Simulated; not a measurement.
# Si2La2Se2, a composed functional: a self-consistent calculation at fixed positions

Program: an electronic-structure code (development build), plane waves with its own PAW datasets. The cell is a known structure type with other elements put in, then strained and with its atoms displaced. It was generated, and needn't be a real material.

## Input

Lengths are in Å, energies in eV and positions fractional. Keys for the starting density, mixing and convergence are left out.

```yaml
crystal:
  lattice:
    - [4.093508, -0.013098, 0.000809]
    - [-0.013098, 4.003136, -0.079279]
    - [0.001807, -0.177035, 9.163723]
  atoms:
    - { symbol: Si, position: [0.005399, 0.014845, 0.998572] }
    - { symbol: Si, position: [0.532036, 0.469658, 0.003851] }
    - { symbol: La, position: [0.014114, 0.454833, 0.258462] }
    - { symbol: La, position: [0.505827, 0.973393, 0.711368] }
    - { symbol: Se, position: [0.017, 0.52924, 0.617728] }
    - { symbol: Se, position: [0.508916, 0.971025, 0.380943] }
kpoints:
  mp_grid: { grid: [3, 3, 1], shift: [0, 0, 0] }
magnetization:
  spin_polarized: false
scf:
  occupations: { method: gaussian, width: 0.0602 }
hamiltonian:
  pseudopotentials: { kind: paw }
  xc: { exchange: pbe, correlation: pbe, exx: { coeff: 0.441 } }
basis:
  ecutwfc: 420
```

## Result

The hybrid ran on the mesh above. Its free energy and density were then corrected to a 5×5×2 mesh, by adding the change that a PBE run showed between the two meshes.

- Free energy: -24735.8631 eV per cell, -4122.6438 eV per atom (its zero depends on the PAW datasets)
- Valence electrons: 62
- k-points at the start of the run: 5
- Spin: not polarised

Electrons near each atom are the smooth valence density's integral over a sphere (radii in Å: Si 1.40, La 1.40, Se 1.40). The spheres may overlap, only waves up to 11 Å⁻¹ are summed, and the values aren't ionic charges.

| Atom | Electrons |
|---|---|
| Si 1 | 3.03 |
| Si 2 | 3.02 |
| La 3 | 8.15 |
| La 4 | 8.14 |
| Se 5 | 15.18 |
| Se 6 | 15.13 |

Long-wave Fourier components of the smooth valence density, as its integral over the cell times exp(-iG·r), in electrons:

| h k l | d, Å | Re | Im |
|---|---|---|---|
| 0 0 1 | 9.158 | -18.4 | -0.43 |
| 0 0 2 | 4.579 | -5.88 | -2.47 |
| 1 0 0 | 4.093 | -0.04 | -0.61 |
| 0 1 0 | 4.001 | 0.17 | 3.42 |
| 1 0 1 | 3.737 | 1.74 | 6.98 |
| 1 0 -1 | 3.737 | 0.33 | -5.44 |
| 0 1 -1 | 3.720 | 1.49 | 2.13 |
| 0 1 1 | 3.615 | -3.24 | -10.2 |
| 0 1 -2 | 3.073 | -0.27 | -19.0 |
| 0 0 3 | 3.053 | 18.8 | 1.04 |
| 1 0 2 | 3.052 | -1.91 | -19.2 |
| 1 0 -2 | 3.051 | 1.44 | 19.9 |
| 0 1 2 | 2.956 | 0.59 | 19.6 |
| 1 -1 0 | 2.870 | -26.2 | 3.46 |

This state isn't known to be the ground state.
